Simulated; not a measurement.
# Sc5Pd4Si6, r2SCAN +U: a self-consistent calculation at fixed positions

Program: an electronic-structure code (development build), plane waves with its own PAW datasets. The cell is strained, with displaced atoms. It was generated, and needn't be a real material.

## Input

Lengths are in Å, energies in eV and positions fractional. Keys for the starting density, mixing and convergence are left out.

```yaml
crystal:
  lattice:
    - [-1.982675, 4.512915, 6.445078]
    - [3.901216, -0.06366, 0.026383]
    - [1.831239, 4.573253, -6.534218]
  atoms:
    - { symbol: Sc, position: [0.002697, 0.970213, 0.992037] }
    - { symbol: Sc, position: [0.258071, 0.245224, 0.709798] }
    - { symbol: Sc, position: [0.734433, 0.752457, 0.268825] }
    - { symbol: Sc, position: [0.684364, 0.47714, 0.662886] }
    - { symbol: Sc, position: [0.327969, 0.497627, 0.330135] }
    - { symbol: Pd, position: [0.431557, 0.158786, 0.125783] }
    - { symbol: Pd, position: [0.896926, 0.109187, 0.567868] }
    - { symbol: Pd, position: [0.559212, 0.845963, 0.904863] }
    - { symbol: Pd, position: [0.083618, 0.798772, 0.455216] }
    - { symbol: Si, position: [0.7182, 0.345156, 0.050016] }
    - { symbol: Si, position: [0.003543, 0.341605, 0.28607] }
    - { symbol: Si, position: [0.285644, 0.68057, 0.980882] }
    - { symbol: Si, position: [0.992436, 0.597421, 0.71617] }
    - { symbol: Si, position: [0.400043, 0.891085, 0.608742] }
    - { symbol: Si, position: [0.594595, 0.08772, 0.423942] }
kpoints:
  mp_grid: { grid: [3, 5, 3], shift: [0.0, 0.0, 0.5] }
magnetization:
  spin_polarized: false
scf:
  occupations: { method: cold, width: 0.2238 }
  lower_state_search: "off"
hamiltonian:
  pseudopotentials: { kind: paw }
  xc: r2scan
  hubbard:
    projectors: all-electron-ortho-atomic
    sites: [{ species: Pd, l: d, u_eff: 3.55 }]
basis:
  ecutwfc: 500
```

## Result

- Free energy: -42486.8814 eV per cell, -2832.4588 eV per atom (its zero depends on the PAW datasets)
- Energy extrapolated to zero smearing: -42486.8843 eV per cell
- Valence electrons: 151
- k-points at the start of the run: 23
- Spin: not polarised

Electrons near each atom are the smooth valence density's integral over a sphere (radii in Å: Sc 1.40, Pd 1.40, Si 1.40). The spheres may overlap, only waves up to 11 Å⁻¹ are summed, and the values aren't ionic charges.

| Atom | Electrons |
|---|---|
| Sc 1 | 9.38 |
| Sc 2 | 9.86 |
| Sc 3 | 9.87 |
| Sc 4 | 9.87 |
| Sc 5 | 9.76 |
| Pd 6 | 17.90 |
| Pd 7 | 18.07 |
| Pd 8 | 17.86 |
| Pd 9 | 18.00 |
| Si 10 | 3.79 |
| Si 11 | 3.88 |
| Si 12 | 3.81 |
| Si 13 | 4.13 |
| Si 14 | 4.00 |
| Si 15 | 4.08 |

Eigenvalues of the Hubbard occupation matrices (for one spin):

- Pd 6 4d: 0.92 0.93 0.94 0.95 0.95
- Pd 7 4d: 0.93 0.93 0.93 0.94 0.95
- Pd 8 4d: 0.91 0.92 0.94 0.95 0.95
- Pd 9 4d: 0.93 0.93 0.94 0.94 0.95

Long-wave Fourier components of the smooth valence density, as its integral over the cell times exp(-iG·r), in electrons:

| h k l | d, Å | Re | Im |
|---|---|---|---|
| 0 0 1 | 7.513 | -9.95 | -0.21 |
| 1 0 0 | 7.380 | -3.42 | 0.95 |
| 1 0 -1 | 6.502 | -25.2 | -5.40 |
| 1 0 1 | 4.541 | -37.9 | 3.75 |
| 1 0 -2 | 3.941 | 13.7 | 1.60 |
| 2 0 -1 | 3.883 | 5.14 | -0.25 |
| 0 0 2 | 3.756 | 12.6 | -6.35 |
| 0 1 0 | 3.748 | 21.0 | 4.18 |
| 1 -1 -1 | 3.722 | 9.13 | 1.04 |
| 2 0 0 | 3.690 | 14.0 | 2.34 |
| 1 -1 0 | 3.626 | 14.2 | -1.80 |
| 0 1 1 | 3.541 | 12.9 | 2.68 |
| 2 0 -2 | 3.251 | 3.94 | -10.2 |
| 0 1 -1 | 3.194 | 4.56 | -2.83 |

This state isn't known to be the ground state.
